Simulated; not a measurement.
# NiSnF6, PBE: a self-consistent calculation at fixed positions

Program: an electronic-structure code (development build), plane waves with its own PAW datasets. The cell matches entry 1537436 of the Crystallography Open Database, at 0.996 times its volume per atom.

## Input

Lengths are in Å, energies in eV and positions fractional. Keys for the starting density, mixing and convergence are left out.

```yaml
crystal:
  lattice:
    - [2.572308, 4.455365, 0.0]
    - [-2.572308, 4.455365, 0.0]
    - [-2.572308, 1.485118, 4.581095]
  atoms:
    - { symbol: Ni, position: [0.5, 0.0, 0.5] }
    - { symbol: Sn, position: [0.0, 0.0, 0.0] }
    - { symbol: F, position: [0.421, 0.56, 0.249] }
    - { symbol: F, position: [0.019, 0.172, 0.249] }
    - { symbol: F, position: [0.809, 0.77, 0.249] }
    - { symbol: F, position: [0.579, 0.44, 0.751] }
    - { symbol: F, position: [0.981, 0.828, 0.751] }
    - { symbol: F, position: [0.191, 0.23, 0.751] }
kpoints:
  mp_grid: { grid: [4, 5, 4], shift: [0.5, 0.0, 0.5] }
magnetization:
  spin_polarized: false
scf:
  occupations: { method: fermi_dirac }
  lower_state_search: "off"
hamiltonian:
  pseudopotentials: { kind: paw }
  xc: pbe
basis:
  ecutwfc: 420
```

## Result

- Free energy: -16711.6673 eV per cell, -2088.9584 eV per atom (its zero depends on the PAW datasets)
- Energy extrapolated to zero smearing: -16711.5114 eV per cell
- Valence electrons: 74
- k-points at the start of the run: 40
- Spin: not polarised

Electrons near each atom are the smooth valence density's integral over a sphere (radii in Å: Ni 1.38, Sn 1.40, F 0.96). The spheres may overlap, only waves up to 11 Å⁻¹ are summed, and the values aren't ionic charges.

| Atom | Electrons |
|---|---|
| Ni 1 | 16.56 |
| Sn 2 | 13.03 |
| F 3 | 6.70 |
| F 4 | 6.70 |
| F 5 | 6.70 |
| F 6 | 6.70 |
| F 7 | 6.70 |
| F 8 | 6.70 |

Long-wave Fourier components of the smooth valence density, as its integral over the cell times exp(-iG·r), in electrons:

| h k l | d, Å | Re | Im |
|---|---|---|---|
| 0 0 1 | 4.581 | -4.78 | 0.00 |
| 1 0 0 | 4.238 | 0.84 | 0.00 |
| 0 1 1 | 4.238 | 0.84 | 0.00 |
| 1 1 0 | 4.238 | 0.84 | 0.00 |
| 0 1 0 | 3.738 | 19.8 | 0.00 |
| 1 1 1 | 3.738 | 19.8 | 0.00 |
| 1 0 -1 | 3.738 | 19.8 | 0.00 |
| 1 0 1 | 2.721 | 23.7 | 0.00 |
| 0 1 2 | 2.721 | 23.7 | 0.00 |
| 1 1 -1 | 2.721 | 23.7 | 0.00 |
| 1 -1 -1 | 2.572 | 6.28 | 0.00 |
| 1 2 1 | 2.572 | 6.28 | 0.00 |
| 2 1 0 | 2.572 | 6.28 | 0.00 |
| 0 1 -1 | 2.339 | -9.84 | 0.00 |

This state isn't known to be the ground state.
